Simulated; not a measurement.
# S3P2Ti3, r2SCAN: a self-consistent calculation at fixed positions

Program: an electronic-structure code (development build), plane waves with its own PAW datasets. The cell is a crystal's, with a point defect. It was generated, and needn't be a real material.

## Input

Lengths are in Å, energies in eV and positions fractional. Keys for the starting density, mixing and convergence are left out.

```yaml
crystal:
  lattice:
    - [6.881094, -0.39722, 0.0249]
    - [-3.78455, 5.962889, 0.043238]
    - [0.012799, 0.033053, 3.264773]
  atoms:
    - { symbol: S, position: [0.261808, 0.009813, 0.989531] }
    - { symbol: S, position: [0.764167, 0.765638, 0.017938] }
    - { symbol: S, position: [0.021614, 0.279342, 0.019863] }
    - { symbol: P, position: [0.339193, 0.668941, 0.003725] }
    - { symbol: P, position: [0.682082, 0.346203, 0.006006] }
    - { symbol: Ti, position: [0.622305, 0.012458, 0.491821] }
    - { symbol: Ti, position: [0.40986, 0.41125, 0.495556] }
    - { symbol: Ti, position: [0.011223, 0.610611, 0.504251] }
kpoints:
  mp_grid: { grid: [3, 3, 6], shift: [0.0, 0.0, 0.5] }
magnetization:
  spin_polarized: false
scf:
  occupations: { method: fermi_dirac }
  lower_state_search: "off"
hamiltonian:
  pseudopotentials: { kind: paw }
  xc: r2scan
total_charge: -2
basis:
  ecutwfc: 500
```

## Result

- Free energy: -11728.7921 eV per cell, -1466.0990 eV per atom (its zero depends on the PAW datasets)
- Energy extrapolated to zero smearing: -11728.6972 eV per cell
- Valence electrons: 66
- k-points at the start of the run: 27
- Spin: not polarised

Electrons near each atom are the smooth valence density's integral over a sphere (radii in Å: S 1.32, P 1.39, Ti 1.40). The spheres may overlap, only waves up to 11 Å⁻¹ are summed, and the values aren't ionic charges.

| Atom | Electrons |
|---|---|
| S 1 | 5.49 |
| S 2 | 5.46 |
| S 3 | 5.59 |
| P 4 | 5.04 |
| P 5 | 4.98 |
| Ti 6 | 10.94 |
| Ti 7 | 10.92 |
| Ti 8 | 11.04 |

Long-wave Fourier components of the smooth valence density, as its integral over the cell times exp(-iG·r), in electrons:

| h k l | d, Å | Re | Im |
|---|---|---|---|
| 1 -1 0 | 6.206 | -5.38 | 0.72 |
| 0 1 0 | 5.734 | -5.98 | 0.33 |
| 1 0 0 | 5.596 | -4.54 | 0.52 |
| 1 -2 0 | 3.517 | -9.45 | 9.71 |
| 2 -1 0 | 3.422 | -10.7 | -10.4 |
| 0 0 1 | 3.264 | -9.97 | -1.10 |
| 1 1 0 | 3.183 | -7.24 | 12.2 |
| 2 -2 0 | 3.103 | 6.69 | -0.17 |
| 1 -1 -1 | 2.892 | 3.94 | -0.10 |
| 1 -1 1 | 2.886 | 5.56 | -0.69 |
| 0 2 0 | 2.867 | 7.71 | -0.52 |
| 0 1 1 | 2.862 | 4.59 | -0.36 |
| 1 0 1 | 2.841 | 5.41 | -0.51 |
| 0 1 -1 | 2.812 | 5.12 | -0.17 |

This state isn't known to be the ground state.
